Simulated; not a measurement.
# Er2Si4Ru4, PBE +U: a self-consistent calculation at fixed positions

Program: an electronic-structure code (development build), plane waves with its own PAW datasets. The cell is a known structure type with other elements put in, at an estimated volume. It was generated, and needn't be a real material.

## Input

Lengths are in Å, energies in eV and positions fractional. Keys for the starting density, mixing and convergence are left out.

```yaml
crystal:
  lattice:
    - [2.07506132, 6.22518496, -4.82804032]
    - [4.15012364, 0.0, 0.0]
    - [-2.07506132, 2.07506233, 4.82804032]
  atoms:
    - { symbol: Er, position: [0.0, 0.0, 0.0], spin: 3.0 }
    - { symbol: Er, position: [0.5, 0.0, 0.5], spin: 3.0 }
    - { symbol: Si, position: [0.3135, 0.373, 0.0595] }
    - { symbol: Si, position: [0.8135, 0.373, 0.5595] }
    - { symbol: Si, position: [0.1865, 0.627, 0.4405] }
    - { symbol: Si, position: [0.6865, 0.627, 0.9405] }
    - { symbol: Ru, position: [0.125, 0.25, 0.625], spin: 2.0 }
    - { symbol: Ru, position: [0.625, 0.25, 0.125], spin: 2.0 }
    - { symbol: Ru, position: [0.375, 0.75, 0.875], spin: 2.0 }
    - { symbol: Ru, position: [0.875, 0.75, 0.375], spin: 2.0 }
kpoints:
  mp_grid: { grid: [3, 5, 4], shift: [0.0, 0.0, 0.5] }
magnetization:
  spin_polarized: true
scf:
  occupations: { method: fermi_dirac }
hamiltonian:
  pseudopotentials: { kind: paw }
  xc: pbe
  hubbard: { projectors: atomic, sites: [{ species: Er, l: f, u_eff: 2.02 }] }
basis:
  ecutwfc: 420
```

## Result

- Free energy: -50240.2517 eV per cell, -5024.0252 eV per atom (its zero depends on the PAW datasets)
- Energy extrapolated to zero smearing: -50240.1122 eV per cell
- Valence electrons: 124
- k-points at the start of the run: 30 (the crystal's symmetry wasn't imposed)
- Spin: collinear
- Total spin moment of the cell: about 5.6 μB

Electrons near each atom are the smooth valence density's integral over a sphere (radii in Å: Er 1.40, Si 1.40, Ru 1.40). The spheres may overlap, only waves up to 11 Å⁻¹ are summed, and the values aren't ionic charges. The spin moments are the program's own, from other spheres that don't overlap.

| Atom | Electrons | Spin moment, μB |
|---|---|---|
| Er 1 | 19.85 | 2.75 |
| Er 2 | 19.85 | 2.75 |
| Si 3 | 3.96 | 0.00 |
| Si 4 | 3.96 | 0.00 |
| Si 5 | 3.96 | 0.00 |
| Si 6 | 3.96 | 0.00 |
| Ru 7 | 15.44 | 0.01 |
| Ru 8 | 15.44 | 0.01 |
| Ru 9 | 15.44 | 0.01 |
| Ru 10 | 15.44 | 0.01 |

Long-wave Fourier components of the smooth valence density, as its integral over the cell times exp(-iG·r), in electrons:

| h k l | d, Å | Re | Im |
|---|---|---|---|
| 1 0 -1 | 4.828 | -16.3 | 0.00 |
| 1 0 1 | 3.813 | 27.9 | 0.00 |
| 0 1 0 | 3.813 | 27.9 | 0.00 |
| 2 0 0 | 3.813 | 27.9 | 0.00 |
| 1 1 -1 | 3.813 | 27.9 | 0.00 |
| 1 -1 1 | 2.935 | -5.40 | 0.00 |
| 2 1 0 | 2.935 | -5.43 | 0.00 |
| 0 0 2 | 2.543 | 27.4 | 0.00 |
| 1 -1 -1 | 2.543 | 27.3 | 0.00 |
| 2 1 -2 | 2.543 | 27.3 | 0.00 |
| 3 0 -1 | 2.543 | 27.4 | 0.00 |
| 1 1 1 | 2.508 | 57.1 | 0.00 |
| 0 1 -2 | 2.508 | 57.1 | 0.00 |
| 2 -1 0 | 2.508 | 57.1 | 0.00 |

This state isn't known to be the ground state. An open f shell has many self-consistent states, and a run often ends in a higher one.
